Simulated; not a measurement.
# CsNiF3, a composed functional: a self-consistent calculation at fixed positions

Program: an electronic-structure code (development build), plane waves with its own PAW datasets. The cell is a known structure type with other elements put in, then strained and with its atoms displaced. It was generated, and needn't be a real material.

## Input

Lengths are in Å, energies in eV and positions fractional. Keys for the starting density, mixing and convergence are left out.

```yaml
crystal:
  lattice:
    - [4.152014, 0.021621, 0.010323]
    - [0.021621, 4.187202, 0.004832]
    - [0.010323, 0.004832, 4.115939]
  atoms:
    - { symbol: Cs, position: [0.020864, 0.985137, 0.058539], spin: 0.0 }
    - { symbol: Ni, position: [0.532776, 0.515374, 0.460647], spin: 2.0 }
    - { symbol: F, position: [0.497662, 0.561306, 0.977735], spin: 0.0 }
    - { symbol: F, position: [0.964227, 0.489145, 0.546862], spin: 0.0 }
    - { symbol: F, position: [0.491425, 0.045449, 0.510473], spin: 0.0 }
kpoints:
  mp_grid: { grid: [3, 3, 3], shift: [0, 0, 0] }
magnetization:
  spin_polarized: true
scf:
  occupations: { method: fermi_dirac, width: 0.0435 }
hamiltonian:
  pseudopotentials: { kind: paw }
  xc:
    exchange: pbe
    correlation: pbe
    exx: { coeff: 0.241, omega: 0.326 }
basis:
  ecutwfc: 420
```

## Result

The hybrid ran on the mesh above. Its free energy and density were then corrected to a 4×4×5 mesh, by adding the change that a PBE run showed between the two meshes.

- Free energy: -13940.9396 eV per cell, -2788.1879 eV per atom (its zero depends on the PAW datasets)
- Valence electrons: 48
- k-points at the start of the run: 14
- Spin: collinear
- Total spin moment of the cell: about 2.0 μB

Electrons near each atom are the smooth valence density's integral over a sphere (radii in Å: Cs 1.40, Ni 1.38, F 0.96). The spheres may overlap, only waves up to 11 Å⁻¹ are summed, and the values aren't ionic charges. The spin moments are the program's own, from other spheres that don't overlap.

| Atom | Electrons | Spin moment, μB |
|---|---|---|
| Cs 1 | 6.77 | 0.00 |
| Ni 2 | 17.46 | 1.70 |
| F 3 | 6.76 | 0.05 |
| F 4 | 6.78 | 0.06 |
| F 5 | 6.76 | 0.06 |

Long-wave Fourier components of the smooth valence density, as the integral over the cell of the density times exp(-iG·r), in electrons:

| h k l | d, Å | Re | Im |
|---|---|---|---|
| 0 1 0 | 4.187 | -16.1 | 2.05 |
| 1 0 0 | 4.152 | -16.2 | 3.43 |
| 0 0 1 | 4.116 | -16.0 | -2.33 |
| 1 1 0 | 2.963 | 10.1 | -6.40 |
| 0 1 1 | 2.939 | 10.7 | 3.22 |
| 1 -1 0 | 2.933 | 10.4 | -2.67 |
| 0 1 -1 | 2.932 | 10.1 | 2.68 |
| 1 0 1 | 2.930 | 10.3 | -1.36 |
| 1 0 -1 | 2.916 | 9.86 | -6.52 |
| 1 1 1 | 2.411 | 3.60 | -2.50 |
| 1 1 -1 | 2.399 | 4.23 | 6.32 |
| 1 -1 1 | 2.391 | 2.91 | 0.57 |
| 1 -1 -1 | 2.386 | 3.69 | 9.60 |
| 0 2 0 | 2.094 | 22.2 | -6.58 |

This state isn't known to be the ground state. The atoms' spin moments are those before the correction to the finer mesh.
